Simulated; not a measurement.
# Eu12Ir4, LDA: a self-consistent calculation at fixed positions

Program: an electronic-structure code (development build), plane waves with its own PAW datasets. The system is an isolated atom, molecule or cluster in a periodic box.

## Input

Lengths are in Å, energies in eV and positions fractional. Keys for the starting density, mixing and convergence are left out.

```yaml
crystal:
  lattice:
    - [19.01096, 0.0, 0.0]
    - [0.0, 19.01096, 0.0]
    - [0.0, 0.0, 19.01096]
  atoms:
    - { symbol: Eu, position: [0.5, 0.5, 0.5] }
    - { symbol: Ir, position: [0.643813199, 0.5, 0.530060046] }
    - { symbol: Eu, position: [0.551324724, 0.5, 0.668718524] }
    - { symbol: Ir, position: [0.407511524, 0.5, 0.638658478] }
    - { symbol: Eu, position: [0.407511524, 0.643813199, 0.608598432] }
    - { symbol: Eu, position: [0.407511524, 0.356186801, 0.608598432] }
    - { symbol: Eu, position: [0.643813199, 0.643813199, 0.560120092] }
    - { symbol: Eu, position: [0.643813199, 0.356186801, 0.560120092] }
    - { symbol: Eu, position: [0.643813199, 0.407511524, 0.391401568] }
    - { symbol: Eu, position: [0.643813199, 0.592488476, 0.391401568] }
    - { symbol: Ir, position: [0.643813199, 0.263698325, 0.421461614] }
    - { symbol: Ir, position: [0.643813199, 0.736301675, 0.421461614] }
    - { symbol: Eu, position: [0.5, 0.263698325, 0.45152166] }
    - { symbol: Eu, position: [0.5, 0.736301675, 0.45152166] }
    - { symbol: Eu, position: [0.787626399, 0.5, 0.5] }
    - { symbol: Eu, position: [0.263698325, 0.5, 0.668718524] }
kpoints:
  mp_grid: { grid: [1, 1, 1], shift: [0.0, 0.0, 0.0] }
magnetization:
  spin_polarized: false
scf:
  occupations: { method: fermi_dirac }
  lower_state_search: "off"
hamiltonian:
  pseudopotentials: { kind: paw }
  xc: lda
basis:
  ecutwfc: 420
```

## Result

- Free energy: -149347.8567 eV per cell, -9334.2410 eV per atom (its zero depends on the PAW datasets)
- Energy extrapolated to zero smearing: -149342.2520 eV per cell
- Valence electrons: 272
- k-points at the start of the run: 1
- Spin: not polarised

Electrons near each atom are the smooth valence density's integral over a sphere (radii in Å: Eu 1.40, Ir 1.40). The spheres may overlap, only waves up to 11 Å⁻¹ are summed, and the values aren't ionic charges.

| Atom | Electrons |
|---|---|
| Eu 1 | 14.77 |
| Ir 2 | 15.99 |
| Eu 3 | 14.78 |
| Ir 4 | 15.95 |
| Eu 5 | 14.76 |
| Eu 6 | 14.76 |
| Eu 7 | 14.77 |
| Eu 8 | 14.77 |
| Eu 9 | 14.80 |
| Eu 10 | 14.80 |
| Ir 11 | 15.76 |
| Ir 12 | 15.76 |
| Eu 13 | 14.76 |
| Eu 14 | 14.76 |
| Eu 15 | 14.76 |
| Eu 16 | 14.75 |

Long-wave Fourier components of the smooth valence density, as its integral over the cell times exp(-iG·r), in electrons:

| h k l | d, Å | Re | Im |
|---|---|---|---|
| 0 0 1 | 19.011 | -221 | 31.3 |
| 0 1 0 | 19.011 | -175 | 0.00 |
| 1 0 0 | 19.011 | -178 | 69.6 |
| 0 1 1 | 13.443 | 137 | -45.3 |
| 0 1 -1 | 13.443 | 137 | 45.3 |
| 1 0 1 | 13.443 | 190 | -90.3 |
| 1 0 -1 | 13.443 | 100 | -50.8 |
| 1 1 0 | 13.443 | 105 | -37.1 |
| 1 -1 0 | 13.443 | 105 | -37.1 |
| 1 1 1 | 10.976 | -110 | 71.4 |
| 1 1 -1 | 10.976 | -51.6 | 11.6 |
| 1 -1 1 | 10.976 | -110 | 71.4 |
| 1 -1 -1 | 10.976 | -51.6 | 11.6 |
| 0 0 2 | 9.505 | 107 | -25.3 |

This state isn't known to be the ground state.
